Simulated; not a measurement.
# Ti2Ag, r2SCAN: a self-consistent calculation at fixed positions

Program: an electronic-structure code (development build), plane waves with its own PAW datasets. The cell is a known structure type with other elements put in, then strained and with its atoms displaced. It was generated, and needn't be a real material.

## Input

Lengths are in Å, energies in eV and positions fractional. Keys for the starting density, mixing and convergence are left out.

```yaml
crystal:
  lattice:
    - [0.003154, 2.746691, 0.000935]
    - [2.724788, 0.003154, -0.008249]
    - [1.38329, 1.372734, -6.410792]
  atoms:
    - { symbol: Ti, position: [0.288601, 0.325131, 0.348004] }
    - { symbol: Ti, position: [0.672629, 0.681614, 0.650644] }
    - { symbol: Ag, position: [0.963357, 0.987349, 0.00044] }
kpoints:
  mp_grid: { grid: [7, 7, 3], shift: [0.0, 0.0, 0.5] }
magnetization:
  spin_polarized: false
scf:
  occupations: { method: fermi_dirac }
  lower_state_search: "off"
hamiltonian:
  pseudopotentials: { kind: paw }
  xc: r2scan
basis:
  ecutwfc: 500
```

## Result

- Free energy: -12612.6901 eV per cell, -4204.2300 eV per atom (its zero depends on the PAW datasets)
- Energy extrapolated to zero smearing: -12612.6477 eV per cell
- Valence electrons: 43
- k-points at the start of the run: 74
- Spin: not polarised

Electrons near each atom are the smooth valence density's integral over a sphere (radii in Å: Ti 1.40, Ag 1.40). The spheres may overlap, only waves up to 11 Å⁻¹ are summed, and the values aren't ionic charges.

| Atom | Electrons |
|---|---|
| Ti 1 | 11.08 |
| Ti 2 | 11.08 |
| Ag 3 | 18.32 |

Long-wave Fourier components of the smooth valence density, as its integral over the cell times exp(-iG·r), in electrons:

| h k l | d, Å | Re | Im |
|---|---|---|---|
| 0 0 1 | 6.407 | 4.86 | -0.10 |
| 0 0 2 | 3.204 | 8.44 | -0.11 |
| 1 0 0 | 2.686 | 6.63 | 2.07 |
| 1 0 1 | 2.685 | 4.05 | 1.69 |
| 0 1 1 | 2.668 | 5.21 | 0.99 |
| 0 1 0 | 2.662 | 5.77 | 1.03 |
| 1 0 -1 | 2.311 | 20.5 | 3.58 |
| 1 0 2 | 2.309 | 20.9 | 3.68 |
| 0 1 2 | 2.304 | 21.1 | 0.59 |
| 0 1 -1 | 2.291 | 20.9 | 0.53 |
| 0 0 3 | 2.136 | 19.0 | 0.05 |
| 1 1 1 | 1.937 | 16.7 | 3.37 |
| 1 -1 0 | 1.932 | 16.9 | 2.50 |
| 1 0 -2 | 1.875 | 0.64 | 1.00 |

This state isn't known to be the ground state.
